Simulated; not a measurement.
# AuMg, r2SCAN: a self-consistent calculation at fixed positions

Program: an electronic-structure code (development build), plane waves with its own PAW datasets. The cell is a known structure type with other elements put in, then strained and with its atoms displaced. It was generated, and needn't be a real material.

## Input

Lengths are in Å, energies in eV and positions fractional. Keys for the starting density, mixing and convergence are left out.

```yaml
crystal:
  lattice:
    - [3.268512, -0.012556, 0.01134]
    - [-0.012556, 3.286272, 0.00983]
    - [0.01134, 0.00983, 3.314623]
  atoms:
    - { symbol: Au, position: [0.523201, 0.479409, 0.54758] }
    - { symbol: Mg, position: [0.0022, 0.990127, 0.007447] }
kpoints:
  mp_grid: { grid: [6, 6, 5], shift: [0.5, 0.5, 0.5] }
magnetization:
  spin_polarized: false
scf:
  occupations: { method: fermi_dirac }
  lower_state_search: "off"
hamiltonian:
  pseudopotentials: { kind: paw }
  xc: r2scan
basis:
  ecutwfc: 500
```

## Result

- Free energy: -15091.1193 eV per cell, -7545.5596 eV per atom (its zero depends on the PAW datasets)
- Energy extrapolated to zero smearing: -15091.1080 eV per cell
- Valence electrons: 29
- k-points at the start of the run: 90
- Spin: not polarised

Electrons near each atom are the smooth valence density's integral over a sphere (radii in Å: Au 1.40, Mg 1.40). The spheres may overlap, only waves up to 11 Å⁻¹ are summed, and the values aren't ionic charges.

| Atom | Electrons |
|---|---|
| Au 1 | 17.90 |
| Mg 2 | 9.03 |

Long-wave Fourier components of the smooth valence density, as its integral over the cell times exp(-iG·r), in electrons:

| h k l | d, Å | Re | Im |
|---|---|---|---|
| 0 0 1 | 3.314 | -4.77 | 3.44 |
| 0 1 0 | 3.286 | -5.20 | -1.19 |
| 1 0 0 | 3.268 | -5.13 | 1.75 |
| 0 1 1 | 2.341 | 15.0 | -1.41 |
| 1 0 1 | 2.335 | 14.3 | -4.20 |
| 0 1 -1 | 2.327 | 14.2 | 4.34 |
| 1 -1 0 | 2.326 | 14.7 | -2.87 |
| 1 0 -1 | 2.319 | 14.9 | 1.55 |
| 1 1 0 | 2.308 | 14.9 | 0.16 |
| 1 -1 1 | 1.905 | 0.14 | 2.81 |
| 1 -1 -1 | 1.903 | -0.84 | -0.32 |
| 1 1 1 | 1.903 | -0.52 | 2.00 |
| 1 1 -1 | 1.886 | -0.55 | -1.24 |
| 0 0 2 | 1.657 | 9.04 | -3.21 |

This state isn't known to be the ground state.
